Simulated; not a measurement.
# K, PBE: a self-consistent calculation at fixed positions

Program: an electronic-structure code (development build), plane waves with its own PAW datasets. The cell is a known structure type with other elements put in, at an estimated volume. It was generated, and needn't be a real material.

## Input

Lengths are in Å, energies in eV and positions fractional. Keys for the starting density, mixing and convergence are left out.

```yaml
crystal:
  lattice:
    - [-2.544622, 2.544622, 2.544622]
    - [2.544622, -2.544622, 2.544622]
    - [2.544622, 2.544622, -2.544622]
  atoms:
    - { symbol: K, position: [0.0, 0.0, 0.0] }
kpoints:
  mp_grid: { grid: [5, 5, 5], shift: [0.5, 0.5, 0.5] }
magnetization:
  spin_polarized: false
scf:
  occupations: { method: fermi_dirac, width: 0.0685 }
  lower_state_search: "off"
hamiltonian:
  pseudopotentials: { kind: paw }
  xc: pbe
basis:
  ecutwfc: 420
```

## Result

- Free energy: -1537.7554 eV per cell, -1537.7554 eV per atom (its zero depends on the PAW datasets)
- Energy extrapolated to zero smearing: -1537.7466 eV per cell
- Valence electrons: 9
- k-points at the start of the run: 10
- Spin: not polarised

Electrons near each atom are the smooth valence density's integral over a sphere (radii in Å: K 1.40). The spheres may overlap, only waves up to 11 Å⁻¹ are summed, and the values aren't ionic charges.

| Atom | Electrons |
|---|---|
| K 1 | 7.81 |

Long-wave Fourier components of the smooth valence density, as its integral over the cell times exp(-iG·r), in electrons:

| h k l | d, Å | Re | Im |
|---|---|---|---|
| 0 0 1 | 3.599 | 5.77 | 0.00 |
| 0 1 0 | 3.599 | 5.77 | 0.00 |
| 0 1 -1 | 3.599 | 5.77 | 0.00 |
| 1 0 0 | 3.599 | 5.77 | 0.00 |
| 1 0 -1 | 3.599 | 5.77 | 0.00 |
| 1 -1 0 | 3.599 | 5.77 | 0.00 |
| 1 1 -1 | 2.545 | 4.27 | 0.00 |
| 1 -1 1 | 2.545 | 4.27 | 0.00 |
| 1 -1 -1 | 2.545 | 4.27 | 0.00 |
| 0 1 1 | 2.078 | 3.17 | 0.00 |
| 0 1 -2 | 2.078 | 3.17 | 0.00 |
| 0 2 -1 | 2.078 | 3.17 | 0.00 |
| 1 0 1 | 2.078 | 3.17 | 0.00 |
| 1 0 -2 | 2.078 | 3.17 | 0.00 |

This state isn't known to be the ground state.
